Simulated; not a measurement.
# PdI2Cs2Br4, PBE: a self-consistent calculation at fixed positions

Program: an electronic-structure code (development build), plane waves with its own PAW datasets. The cell is strained, with displaced atoms. It was generated, and needn't be a real material.

## Input

Lengths are in Å, energies in eV and positions fractional. Keys for the starting density, mixing and convergence are left out.

```yaml
crystal:
  lattice:
    - [-4.54007, 4.290134, 4.720116]
    - [4.341057, -4.350652, 4.590702]
    - [4.312729, 4.123311, -4.776666]
  atoms:
    - { symbol: Pd, position: [0.97767, 0.005899, 0.043744] }
    - { symbol: I, position: [0.323113, 0.337897, 0.986494] }
    - { symbol: I, position: [0.661059, 0.678868, 0.042214] }
    - { symbol: Cs, position: [0.733287, 0.27258, 0.493958] }
    - { symbol: Cs, position: [0.247548, 0.730932, 0.488025] }
    - { symbol: Br, position: [0.215064, 0.237298, 0.43975] }
    - { symbol: Br, position: [0.197202, 0.786467, 0.989903] }
    - { symbol: Br, position: [0.781809, 0.787048, 0.565365] }
    - { symbol: Br, position: [0.818962, 0.233812, 0.059596] }
kpoints:
  mp_grid: { grid: [3, 3, 3], shift: [0.0, 0.0, 0.5] }
magnetization:
  spin_polarized: false
scf:
  occupations: { method: fermi_dirac }
  lower_state_search: "off"
hamiltonian:
  pseudopotentials: { kind: paw }
  xc: pbe
total_charge: 2
basis:
  ecutwfc: 420
```

## Result

- Free energy: -44488.0048 eV per cell, -4943.1116 eV per atom (its zero depends on the PAW datasets)
- Energy extrapolated to zero smearing: -44487.8222 eV per cell
- Valence electrons: 96
- k-points at the start of the run: 14
- Spin: not polarised

Electrons near each atom are the smooth valence density's integral over a sphere (radii in Å: Pd 1.40, I 1.40, Cs 1.40, Br 1.40). The spheres may overlap, only waves up to 11 Å⁻¹ are summed, and the values aren't ionic charges.

| Atom | Electrons |
|---|---|
| Pd 1 | 17.07 |
| I 2 | 14.80 |
| I 3 | 14.82 |
| Cs 4 | 6.65 |
| Cs 5 | 6.65 |
| Br 6 | 6.00 |
| Br 7 | 5.86 |
| Br 8 | 5.83 |
| Br 9 | 5.98 |

Long-wave Fourier components of the smooth valence density, as its integral over the cell times exp(-iG·r), in electrons:

| h k l | d, Å | Re | Im |
|---|---|---|---|
| 1 0 -1 | 6.472 | 1.06 | 4.08 |
| 0 1 -1 | 6.283 | 5.67 | 3.21 |
| 0 1 0 | 6.198 | 3.84 | -0.04 |
| 1 -1 0 | 6.192 | 33.2 | 5.71 |
| 1 0 0 | 6.191 | 7.54 | 1.30 |
| 0 0 1 | 5.868 | 30.9 | -9.07 |
| 1 1 -1 | 4.652 | 12.0 | 4.56 |
| 1 -1 -1 | 4.319 | 30.4 | 8.87 |
| 1 -1 1 | 4.202 | 34.2 | 0.51 |
| 2 0 -1 | 3.756 | 12.5 | 5.88 |
| 1 1 -2 | 3.718 | 14.5 | 8.38 |
| 0 2 -1 | 3.684 | 13.1 | 0.90 |
| 2 -1 -1 | 3.662 | -9.52 | 3.17 |
| 1 -2 0 | 3.578 | 0.32 | 1.04 |

This state isn't known to be the ground state.
